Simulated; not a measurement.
# O4Gd2Na2, PBE +U: a self-consistent calculation at fixed positions

Program: an electronic-structure code (development build), plane waves with its own PAW datasets. The cell matches entry 1533708 of the Crystallography Open Database, at 1.041 times its volume per atom.

## Input

Lengths are in Å, energies in eV and positions fractional. Keys for the starting density, mixing and convergence are left out.

```yaml
crystal:
  lattice:
    - [-2.36154575, 2.36154575, 5.32995814]
    - [2.36154575, -2.36154575, 5.32995814]
    - [2.36154575, 2.36154575, -5.32995814]
  atoms:
    - { symbol: O, position: [0.219, 0.219, 0.0] }
    - { symbol: O, position: [0.969, 0.469, 0.5] }
    - { symbol: O, position: [0.531, 0.031, 0.5] }
    - { symbol: O, position: [0.781, 0.781, 0.0] }
    - { symbol: Gd, position: [0.0, 0.0, 0.0] }
    - { symbol: Gd, position: [0.75, 0.25, 0.5] }
    - { symbol: Na, position: [0.5, 0.5, 0.0] }
    - { symbol: Na, position: [0.25, 0.75, 0.5] }
kpoints:
  mp_grid: { grid: [4, 4, 5], shift: [0.5, 0.5, 0.0] }
magnetization:
  spin_polarized: true
scf:
  occupations: { method: fermi_dirac }
hamiltonian:
  pseudopotentials: { kind: paw }
  xc: pbe
  hubbard:
    projectors: all-electron-ortho-atomic
    sites: [{ species: Gd, l: f, u_eff: 6.43 }]
basis:
  ecutwfc: 420
```

## Result

- Free energy: -23918.3089 eV per cell, -2989.7886 eV per atom (its zero depends on the PAW datasets)
- Energy extrapolated to zero smearing: -23918.3089 eV per cell
- Valence electrons: 78
- k-points at the start of the run: 40 (the crystal's symmetry wasn't imposed)
- Spin: collinear
- Total spin moment of the cell: about 0.0 μB

Electrons near each atom are the smooth valence density's integral over a sphere (radii in Å: O 0.95, Gd 1.40, Na 1.40). The spheres may overlap, only waves up to 11 Å⁻¹ are summed, and the values aren't ionic charges. The spin moments are the program's own, from other spheres that don't overlap.

| Atom | Electrons | Spin moment, μB |
|---|---|---|
| O 1 | 5.66 | -0.01 |
| O 2 | 5.66 | 0.01 |
| O 3 | 5.66 | 0.01 |
| O 4 | 5.66 | -0.01 |
| Gd 5 | 15.77 | -6.87 |
| Gd 6 | 15.77 | 6.87 |
| Na 7 | 8.43 | 0.00 |
| Na 8 | 8.43 | 0.00 |

Long-wave Fourier components of the smooth valence density, as its integral over the cell times exp(-iG·r), in electrons:

| h k l | d, Å | Re | Im |
|---|---|---|---|
| 0 1 0 | 4.318 | 7.84 | -7.84 |
| 0 1 -1 | 4.318 | 7.84 | 7.84 |
| 1 0 0 | 4.318 | 7.84 | 7.84 |
| 1 0 -1 | 4.318 | 7.84 | -7.84 |
| 1 2 -2 | 2.840 | -1.49 | 1.49 |
| 1 2 -1 | 2.840 | -1.49 | -1.49 |
| 2 1 -2 | 2.840 | -1.49 | -1.49 |
| 2 1 -1 | 2.840 | -1.49 | 1.49 |
| 2 0 -1 | 2.830 | 16.6 | 0.00 |
| 0 2 -1 | 2.830 | 16.6 | 0.00 |
| 1 1 0 | 2.830 | 16.6 | 0.00 |
| 1 1 -2 | 2.830 | 16.6 | 0.00 |
| 2 2 -2 | 2.665 | 43.4 | 0.00 |
| 1 -1 1 | 2.361 | 43.3 | 0.00 |

This state isn't known to be the ground state.
